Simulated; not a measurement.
# OsCl2, r2SCAN: a self-consistent calculation at fixed positions

Program: an electronic-structure code (development build), plane waves with its own PAW datasets. The system is an isolated atom, molecule or cluster in a periodic box.

## Input

Lengths are in Å, energies in eV and positions fractional. Keys for the starting density, mixing and convergence are left out.

```yaml
crystal:
  lattice:
    - [12.779682, 0.0, 0.0]
    - [0.0, 12.779682, 0.0]
    - [0.0, 0.0, 12.779682]
  atoms:
    - { symbol: Os, position: [0.5, 0.5, 0.5] }
    - { symbol: Cl, position: [0.654675828, 0.5, 0.607303342] }
    - { symbol: Cl, position: [0.345324172, 0.5, 0.607303342] }
kpoints:
  mp_grid: { grid: [1, 1, 1], shift: [0.0, 0.0, 0.0] }
magnetization:
  spin_polarized: false
scf:
  occupations: { method: fermi_dirac, width: 0.0316 }
  lower_state_search: "off"
hamiltonian:
  pseudopotentials: { kind: paw }
  xc: r2scan
total_charge: 1
basis:
  ecutwfc: 500
```

## Result

- Free energy: -13551.8639 eV per cell, -4517.2880 eV per atom (its zero depends on the PAW datasets)
- Energy extrapolated to zero smearing: -13551.8382 eV per cell
- Valence electrons: 29
- k-points at the start of the run: 1
- Spin: not polarised

Electrons near each atom are the smooth valence density's integral over a sphere (radii in Å: Os 1.40, Cl 1.28). The spheres may overlap, only waves up to 11 Å⁻¹ are summed, and the values aren't ionic charges.

| Atom | Electrons |
|---|---|
| Os 1 | 14.07 |
| Cl 2 | 5.97 |
| Cl 3 | 5.97 |

Long-wave Fourier components of the smooth valence density, as its integral over the cell times exp(-iG·r), in electrons:

| h k l | d, Å | Re | Im |
|---|---|---|---|
| 0 0 1 | 12.780 | -25.2 | 8.33 |
| 0 1 0 | 12.780 | -27.9 | 0.00 |
| 1 0 0 | 12.780 | -22.3 | 0.00 |
| 0 1 1 | 9.037 | 24.3 | -8.01 |
| 0 1 -1 | 9.037 | 24.3 | 8.01 |
| 1 0 1 | 9.037 | 20.0 | -4.64 |
| 1 0 -1 | 9.037 | 20.0 | 4.64 |
| 1 1 0 | 9.037 | 21.5 | 0.00 |
| 1 -1 0 | 9.037 | 21.5 | 0.00 |
| 1 1 1 | 7.378 | -19.3 | 4.46 |
| 1 1 -1 | 7.378 | -19.3 | -4.46 |
| 1 -1 1 | 7.378 | -19.3 | 4.46 |
| 1 -1 -1 | 7.378 | -19.3 | -4.46 |
| 0 0 2 | 6.390 | 16.2 | -11.7 |

This state isn't known to be the ground state.
